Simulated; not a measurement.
# Rh2P, r2SCAN: a self-consistent calculation at fixed positions

Program: an electronic-structure code (development build), plane waves with its own PAW datasets. The cell is a crystal's, with a point defect. It was generated, and needn't be a real material.

## Input

Lengths are in Å, energies in eV and positions fractional. Keys for the starting density, mixing and convergence are left out.

```yaml
crystal:
  lattice:
    - [-0.006697, 2.797791, 2.71741]
    - [2.867323, -0.057849, 2.768563]
    - [2.837666, 2.819286, -0.028192]
  atoms:
    - { symbol: Rh, position: [0.942495, 0.066125, 0.051342] }
    - { symbol: Rh, position: [0.18602, 0.32213, 0.23291] }
    - { symbol: P, position: [0.765791, 0.756597, 0.72292] }
kpoints:
  mp_grid: { grid: [6, 5, 6], shift: [0.5, 0.0, 0.5] }
magnetization:
  spin_polarized: false
scf:
  occupations: { method: fermi_dirac }
  lower_state_search: "off"
hamiltonian:
  pseudopotentials: { kind: paw }
  xc: r2scan
basis:
  ecutwfc: 500
```

## Result

- Free energy: -13588.8363 eV per cell, -4529.6121 eV per atom (its zero depends on the PAW datasets)
- Energy extrapolated to zero smearing: -13588.7987 eV per cell
- Valence electrons: 39
- k-points at the start of the run: 90
- Spin: not polarised

Electrons near each atom are the smooth valence density's integral over a sphere (radii in Å: Rh 1.40, P 1.39). The spheres may overlap, only waves up to 11 Å⁻¹ are summed, and the values aren't ionic charges.

| Atom | Electrons |
|---|---|
| Rh 1 | 17.06 |
| Rh 2 | 16.70 |
| P 3 | 4.94 |

Long-wave Fourier components of the smooth valence density, as the integral over the cell of the density times exp(-iG·r), in electrons:

| h k l | d, Å | Re | Im |
|---|---|---|---|
| 0 1 0 | 3.305 | 5.56 | -13.0 |
| 0 0 1 | 3.260 | 11.7 | -13.0 |
| 1 0 0 | 3.224 | 15.2 | -4.44 |
| 1 1 1 | 3.215 | 9.93 | 5.17 |
| 0 1 1 | 2.856 | -3.64 | -3.65 |
| 1 0 1 | 2.836 | -0.23 | -4.74 |
| 1 1 0 | 2.756 | -1.42 | 0.17 |
| 1 -1 0 | 2.025 | 9.62 | 9.89 |
| 0 1 -1 | 2.005 | 12.5 | -4.19 |
| 1 1 2 | 2.000 | 11.9 | -3.15 |
| 1 2 1 | 1.991 | 11.1 | -7.31 |
| 1 0 -1 | 1.975 | 11.5 | 5.94 |
| 2 1 1 | 1.949 | 12.5 | 2.75 |
| 0 2 1 | 1.730 | 5.75 | -1.02 |

This state isn't known to be the ground state.
